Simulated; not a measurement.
# Co8B2Pr2, PBE: a self-consistent calculation at fixed positions

Program: an electronic-structure code (development build), plane waves with its own PAW datasets. The cell matches entry 1511071 of the Crystallography Open Database, at 1.024 times its volume per atom.

## Input

Lengths are in Å, energies in eV and positions fractional. Keys for the starting density, mixing and convergence are left out.

```yaml
crystal:
  lattice:
    - [5.158116, 0.0, 0.0]
    - [-2.579058, 4.467061, 0.0]
    - [0.0, 0.0, 6.94199]
  atoms:
    - { symbol: Co, position: [0.3333, 0.6667, 0.0] }
    - { symbol: Co, position: [0.6666, 0.3333, 0.0] }
    - { symbol: B, position: [0.3333, 0.6667, 0.5] }
    - { symbol: B, position: [0.6666, 0.3333, 0.5] }
    - { symbol: Co, position: [0.5, 0.0, 0.286] }
    - { symbol: Co, position: [0.5, 0.5, 0.286] }
    - { symbol: Co, position: [0.0, 0.5, 0.286] }
    - { symbol: Co, position: [0.0, 0.5, 0.714] }
    - { symbol: Co, position: [0.5, 0.5, 0.714] }
    - { symbol: Co, position: [0.5, 0.0, 0.714] }
    - { symbol: Pr, position: [0.0, 0.0, 0.0] }
    - { symbol: Pr, position: [0.0, 0.0, 0.5] }
kpoints:
  mp_grid: { grid: [4, 4, 3], shift: [0.0, 0.0, 0.0] }
magnetization:
  spin_polarized: false
scf:
  occupations: { method: fermi_dirac }
  lower_state_search: "off"
hamiltonian:
  pseudopotentials: { kind: paw }
  xc: pbe
basis:
  ecutwfc: 420
```

## Result

- Free energy: -55192.3519 eV per cell, -4599.3627 eV per atom (its zero depends on the PAW datasets)
- Energy extrapolated to zero smearing: -55191.8598 eV per cell
- Valence electrons: 168
- k-points at the start of the run: 14
- Spin: not polarised

Electrons near each atom are the smooth valence density's integral over a sphere (radii in Å: Co 1.39, B 1.15, Pr 1.40). The spheres may overlap, only waves up to 11 Å⁻¹ are summed, and the values aren't ionic charges.

| Atom | Electrons |
|---|---|
| Co 1 | 16.67 |
| Co 2 | 16.67 |
| B 3 | 2.95 |
| B 4 | 2.95 |
| Co 5 | 16.93 |
| Co 6 | 16.94 |
| Co 7 | 16.94 |
| Co 8 | 16.94 |
| Co 9 | 16.94 |
| Co 10 | 16.93 |
| Pr 11 | 10.51 |
| Pr 12 | 10.42 |

Long-wave Fourier components of the smooth valence density, as its integral over the cell times exp(-iG·r), in electrons:

| h k l | d, Å | Re | Im |
|---|---|---|---|
| 0 0 1 | 6.942 | 5.25 | 0.00 |
| 0 1 0 | 4.467 | -29.1 | 0.00 |
| 1 0 0 | 4.467 | -29.1 | -0.01 |
| 1 -1 0 | 4.467 | -29.1 | -0.01 |
| 0 1 1 | 3.756 | -5.84 | 0.00 |
| 0 1 -1 | 3.756 | -5.84 | 0.00 |
| 1 0 1 | 3.756 | -5.85 | 0.00 |
| 1 0 -1 | 3.756 | -5.85 | 0.00 |
| 1 -1 1 | 3.756 | -5.85 | 0.00 |
| 1 -1 -1 | 3.756 | -5.85 | 0.00 |
| 0 0 2 | 3.471 | -28.9 | 0.00 |
| 0 1 2 | 2.741 | 18.1 | 0.00 |
| 0 1 -2 | 2.741 | 18.1 | 0.00 |
| 1 0 2 | 2.741 | 18.1 | 0.00 |

This state isn't known to be the ground state.
